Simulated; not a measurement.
# Sn2Ca2O6, r2SCANh: a self-consistent calculation at fixed positions

Program: an electronic-structure code (development build), plane waves with its own PAW datasets. The cell is strained, with displaced atoms. It was generated, and needn't be a real material.

## Input

Lengths are in Å, energies in eV and positions fractional. Keys for the starting density, mixing and convergence are left out.

```yaml
crystal:
  lattice:
    - [2.42049, -1.743154, -4.371386]
    - [-0.020291, 3.055728, -4.406258]
    - [3.665583, 1.871251, 4.4853]
  atoms:
    - { symbol: Sn, position: [0.155114, 0.17675, 0.498904] }
    - { symbol: Sn, position: [0.863577, 0.855492, 0.552328] }
    - { symbol: Ca, position: [0.365441, 0.360887, 0.096346] }
    - { symbol: Ca, position: [0.672026, 0.652331, 0.922962] }
    - { symbol: O, position: [0.533157, 0.981858, 0.721376] }
    - { symbol: O, position: [0.174326, 0.540346, 0.696339] }
    - { symbol: O, position: [0.979032, 0.156408, 0.701933] }
    - { symbol: O, position: [0.469413, 0.037062, 0.282895] }
    - { symbol: O, position: [0.80299, 0.43841, 0.277018] }
    - { symbol: O, position: [0.022732, 0.835892, 0.301402] }
kpoints:
  mp_grid: { grid: [3, 3, 2], shift: [0, 0, 0] }
magnetization:
  spin_polarized: false
scf:
  occupations: { method: gaussian, width: 0.0575 }
hamiltonian:
  pseudopotentials: { kind: paw }
  xc: r2scanh
basis:
  ecutwfc: 500
```

## Result

The hybrid ran on the mesh above. Its free energy and density were then corrected to a 4×4×4 mesh, by adding the change that an r2SCAN run showed between the two meshes.

- Free energy: -19136.3100 eV per cell, -1913.6310 eV per atom (its zero depends on the PAW datasets)
- Valence electrons: 84
- k-points at the start of the run: 10
- Spin: not polarised

Electrons near each atom are the smooth valence density's integral over a sphere (radii in Å: Sn 1.40, Ca 1.40, O 0.95). The spheres may overlap, only waves up to 11 Å⁻¹ are summed, and the values aren't ionic charges.

| Atom | Electrons |
|---|---|
| Sn 1 | 13.52 |
| Sn 2 | 13.50 |
| Ca 3 | 8.59 |
| Ca 4 | 8.49 |
| O 5 | 5.86 |
| O 6 | 5.96 |
| O 7 | 6.06 |
| O 8 | 5.76 |
| O 9 | 5.77 |
| O 10 | 5.87 |

Long-wave Fourier components of the smooth valence density, as the integral over the cell of the density times exp(-iG·r), in electrons:

| h k l | d, Å | Re | Im |
|---|---|---|---|
| 0 0 1 | 5.263 | -16.7 | 2.32 |
| 0 1 0 | 4.489 | 8.43 | -1.98 |
| 1 0 0 | 4.426 | 8.68 | 0.58 |
| 1 1 -1 | 4.412 | 2.48 | 1.26 |
| 0 1 -1 | 4.016 | -13.7 | -0.97 |
| 1 0 -1 | 3.990 | -18.2 | -0.75 |
| 1 1 0 | 3.974 | -15.3 | 2.43 |
| 0 1 1 | 3.023 | -18.9 | 4.08 |
| 1 0 1 | 2.995 | -18.5 | 5.58 |
| 1 1 -2 | 2.993 | -17.2 | -1.48 |
| 1 -1 0 | 2.692 | 14.8 | -0.64 |
| 1 2 -1 | 2.680 | 10.4 | -4.15 |
| 2 1 -1 | 2.646 | 15.2 | -2.70 |
| 0 0 2 | 2.632 | -4.23 | -5.79 |

This state isn't known to be the ground state.
